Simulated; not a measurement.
# O6F2Cs6C2, PBE: a self-consistent calculation at fixed positions

Program: an electronic-structure code (development build), plane waves with its own PAW datasets. The cell is a known structure type with other elements put in, then strained and with its atoms displaced. It was generated, and needn't be a real material.

## Input

Lengths are in Å, energies in eV and positions fractional. Keys for the starting density, mixing and convergence are left out.

```yaml
crystal:
  lattice:
    - [4.051543, 2.229978, 5.972617]
    - [-3.961389, 2.270061, 5.895709]
    - [0.07979, -4.758154, 6.035324]
  atoms:
    - { symbol: O, position: [0.933378, 0.745378, 0.568482] }
    - { symbol: O, position: [0.576116, 0.917823, 0.744752] }
    - { symbol: O, position: [0.746336, 0.58447, 0.922132] }
    - { symbol: O, position: [0.076649, 0.265411, 0.412138] }
    - { symbol: O, position: [0.422881, 0.083124, 0.243316] }
    - { symbol: O, position: [0.247592, 0.433827, 0.08046] }
    - { symbol: F, position: [0.986727, 0.008487, 0.002506] }
    - { symbol: F, position: [0.481595, 0.509807, 0.502358] }
    - { symbol: Cs, position: [0.311212, 0.751654, 0.180807] }
    - { symbol: Cs, position: [0.175581, 0.319232, 0.740684] }
    - { symbol: Cs, position: [0.737937, 0.179128, 0.325455] }
    - { symbol: Cs, position: [0.686846, 0.24272, 0.822423] }
    - { symbol: Cs, position: [0.817388, 0.683373, 0.247195] }
    - { symbol: Cs, position: [0.242993, 0.814578, 0.68984] }
    - { symbol: C, position: [0.752004, 0.742177, 0.746226] }
    - { symbol: C, position: [0.248689, 0.240751, 0.253785] }
kpoints:
  mp_grid: { grid: [3, 3, 3], shift: [0.0, 0.5, 0.0] }
magnetization:
  spin_polarized: false
scf:
  occupations: { method: fermi_dirac }
  lower_state_search: "off"
hamiltonian:
  pseudopotentials: { kind: paw }
  xc: pbe
basis:
  ecutwfc: 420
```

## Result

- Free energy: -39556.5970 eV per cell, -2472.2873 eV per atom (its zero depends on the PAW datasets)
- Energy extrapolated to zero smearing: -39556.5970 eV per cell
- Valence electrons: 112
- k-points at the start of the run: 14
- Spin: not polarised

Electrons near each atom are the smooth valence density's integral over a sphere (radii in Å: O 0.95, F 0.96, Cs 1.40, C 1.06). The spheres may overlap, only waves up to 11 Å⁻¹ are summed, and the values aren't ionic charges.

| Atom | Electrons |
|---|---|
| O 1 | 5.71 |
| O 2 | 5.75 |
| O 3 | 5.80 |
| O 4 | 5.84 |
| O 5 | 5.84 |
| O 6 | 5.68 |
| F 7 | 6.71 |
| F 8 | 6.70 |
| Cs 9 | 6.73 |
| Cs 10 | 6.74 |
| Cs 11 | 6.73 |
| Cs 12 | 6.73 |
| Cs 13 | 6.73 |
| Cs 14 | 6.73 |
| C 15 | 4.82 |
| C 16 | 5.03 |

Long-wave Fourier components of the smooth valence density, as its integral over the cell times exp(-iG·r), in electrons:

| h k l | d, Å | Re | Im |
|---|---|---|---|
| 0 0 1 | 6.588 | -0.14 | -0.50 |
| 1 0 0 | 6.464 | 0.68 | -0.55 |
| 0 1 0 | 6.439 | -0.61 | 0.83 |
| 1 1 1 | 5.965 | 2.07 | -0.12 |
| 1 0 1 | 5.589 | -4.70 | 1.33 |
| 0 1 1 | 5.472 | -3.98 | -0.09 |
| 1 1 0 | 5.441 | -4.60 | 1.85 |
| 0 1 -1 | 4.052 | 11.5 | -0.19 |
| 1 0 -1 | 4.018 | 10.3 | 1.22 |
| 1 -1 0 | 4.006 | 9.12 | 2.03 |
| 1 1 2 | 3.821 | 30.2 | 2.09 |
| 2 1 1 | 3.762 | 29.3 | 1.59 |
| 1 2 1 | 3.716 | 29.9 | -1.04 |
| 1 -1 1 | 3.447 | -0.10 | -0.39 |

This state isn't known to be the ground state.
